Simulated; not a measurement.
# Y2Ge2Al2, PBE: a self-consistent calculation at fixed positions

Program: an electronic-structure code (development build), plane waves with its own PAW datasets. The cell is a known structure type with other elements put in, at an estimated volume. It was generated, and needn't be a real material.

## Input

Lengths are in Å, energies in eV and positions fractional. Keys for the starting density, mixing and convergence are left out.

```yaml
crystal:
  lattice:
    - [3.99405, 0.0, 0.0]
    - [1.997025, -5.148235, 0.0]
    - [0.0, 0.0, -5.707486]
  atoms:
    - { symbol: "Y", position: [0.3058, 0.3884, 0.75] }
    - { symbol: "Y", position: [0.6942, 0.6116, 0.25] }
    - { symbol: Ge, position: [0.5992, 0.8016, 0.75] }
    - { symbol: Ge, position: [0.4008, 0.1984, 0.25] }
    - { symbol: Al, position: [0.0, 0.0, 0.0] }
    - { symbol: Al, position: [0.0, 0.0, 0.5] }
kpoints:
  mp_grid: { grid: [5, 4, 3], shift: [0.5, 0.5, 0.5] }
magnetization:
  spin_polarized: false
scf:
  occupations: { method: fermi_dirac }
  lower_state_search: "off"
hamiltonian:
  pseudopotentials: { kind: paw }
  xc: pbe
basis:
  ecutwfc: 420
```

## Result

- Free energy: -17366.3074 eV per cell, -2894.3846 eV per atom (its zero depends on the PAW datasets)
- Energy extrapolated to zero smearing: -17366.2859 eV per cell
- Valence electrons: 56
- k-points at the start of the run: 20
- Spin: not polarised

Electrons near each atom are the smooth valence density's integral over a sphere (radii in Å: Y 1.40, Ge 1.40, Al 1.40). The spheres may overlap, only waves up to 11 Å⁻¹ are summed, and the values aren't ionic charges.

| Atom | Electrons |
|---|---|
| Y 1 | 8.96 |
| Y 2 | 8.96 |
| Ge 3 | 13.16 |
| Ge 4 | 13.16 |
| Al 5 | 2.21 |
| Al 6 | 2.21 |

Long-wave Fourier components of the smooth valence density, as its integral over the cell times exp(-iG·r), in electrons:

| h k l | d, Å | Re | Im |
|---|---|---|---|
| 0 1 0 | 5.148 | -1.36 | 0.00 |
| 0 1 1 | 3.823 | -12.1 | 0.00 |
| 0 1 -1 | 3.823 | 12.1 | 0.00 |
| 1 0 0 | 3.724 | -20.1 | 0.00 |
| 1 1 0 | 3.724 | -20.1 | 0.00 |
| 1 0 1 | 3.119 | -1.38 | 0.00 |
| 1 0 -1 | 3.119 | 1.38 | 0.00 |
| 1 1 1 | 3.119 | 1.38 | 0.00 |
| 1 1 -1 | 3.119 | -1.38 | 0.00 |
| 0 0 2 | 2.854 | -28.0 | 0.00 |
| 1 2 0 | 2.603 | 13.2 | 0.00 |
| 1 -1 0 | 2.603 | 13.2 | 0.00 |
| 0 2 0 | 2.574 | -12.3 | 0.00 |
| 0 1 2 | 2.496 | 1.03 | 0.00 |

This state isn't known to be the ground state.
